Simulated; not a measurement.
# Na2Ge2Au2, PBE: a self-consistent calculation at fixed positions

Program: an electronic-structure code (development build), plane waves with its own PAW datasets. The cell is strained, with displaced atoms. It was generated, and needn't be a real material.

## Input

Lengths are in Å, energies in eV and positions fractional. Keys for the starting density, mixing and convergence are left out.

```yaml
crystal:
  lattice:
    - [-2.149707, 3.725004, 3.887725]
    - [4.421704, 0.060364, 0.013791]
    - [2.248511, 3.676224, -3.782827]
  atoms:
    - { symbol: Na, position: [0.618767, 0.612451, 0.383026] }
    - { symbol: Na, position: [0.211311, 0.717137, 0.772095] }
    - { symbol: Ge, position: [0.6517, 0.312102, 0.985968] }
    - { symbol: Ge, position: [0.026779, 0.324565, 0.338577] }
    - { symbol: Au, position: [0.17439, 0.968947, 0.203979] }
    - { symbol: Au, position: [0.775776, 0.949959, 0.813439] }
kpoints:
  mp_grid: { grid: [4, 5, 4], shift: [0.0, 0.5, 0.5] }
magnetization:
  spin_polarized: false
scf:
  occupations: { method: fermi_dirac }
  lower_state_search: "off"
hamiltonian:
  pseudopotentials: { kind: paw }
  xc: pbe
basis:
  ecutwfc: 420
```

## Result

- Free energy: -37863.0165 eV per cell, -6310.5028 eV per atom (its zero depends on the PAW datasets)
- Energy extrapolated to zero smearing: -37862.9872 eV per cell
- Valence electrons: 84
- k-points at the start of the run: 40
- Spin: not polarised

Electrons near each atom are the smooth valence density's integral over a sphere (radii in Å: Na 1.40, Ge 1.40, Au 1.40). The spheres may overlap, only waves up to 11 Å⁻¹ are summed, and the values aren't ionic charges.

| Atom | Electrons |
|---|---|
| Na 1 | 8.34 |
| Na 2 | 8.30 |
| Ge 3 | 12.94 |
| Ge 4 | 12.98 |
| Au 5 | 17.92 |
| Au 6 | 17.91 |

Long-wave Fourier components of the smooth valence density, as its integral over the cell times exp(-iG·r), in electrons:

| h k l | d, Å | Re | Im |
|---|---|---|---|
| 1 0 0 | 5.405 | 11.1 | 7.21 |
| 0 0 1 | 5.255 | 11.7 | -7.32 |
| 1 0 -1 | 3.841 | 11.6 | 15.4 |
| 0 1 0 | 3.841 | 11.0 | -0.93 |
| 0 1 1 | 3.840 | -1.25 | 0.18 |
| 1 -1 -1 | 3.822 | 7.72 | -5.88 |
| 1 -1 0 | 3.750 | 1.15 | -0.36 |
| 1 0 1 | 3.699 | -21.3 | -1.40 |
| 1 1 0 | 2.743 | 15.0 | -6.66 |
| 1 1 1 | 2.715 | -17.8 | 15.3 |
| 2 0 0 | 2.703 | -15.7 | -26.1 |
| 2 -1 -1 | 2.696 | 15.4 | -8.97 |
| 1 -1 -2 | 2.690 | 15.6 | -12.4 |
| 0 1 -1 | 2.671 | 19.4 | -8.78 |

This state isn't known to be the ground state.
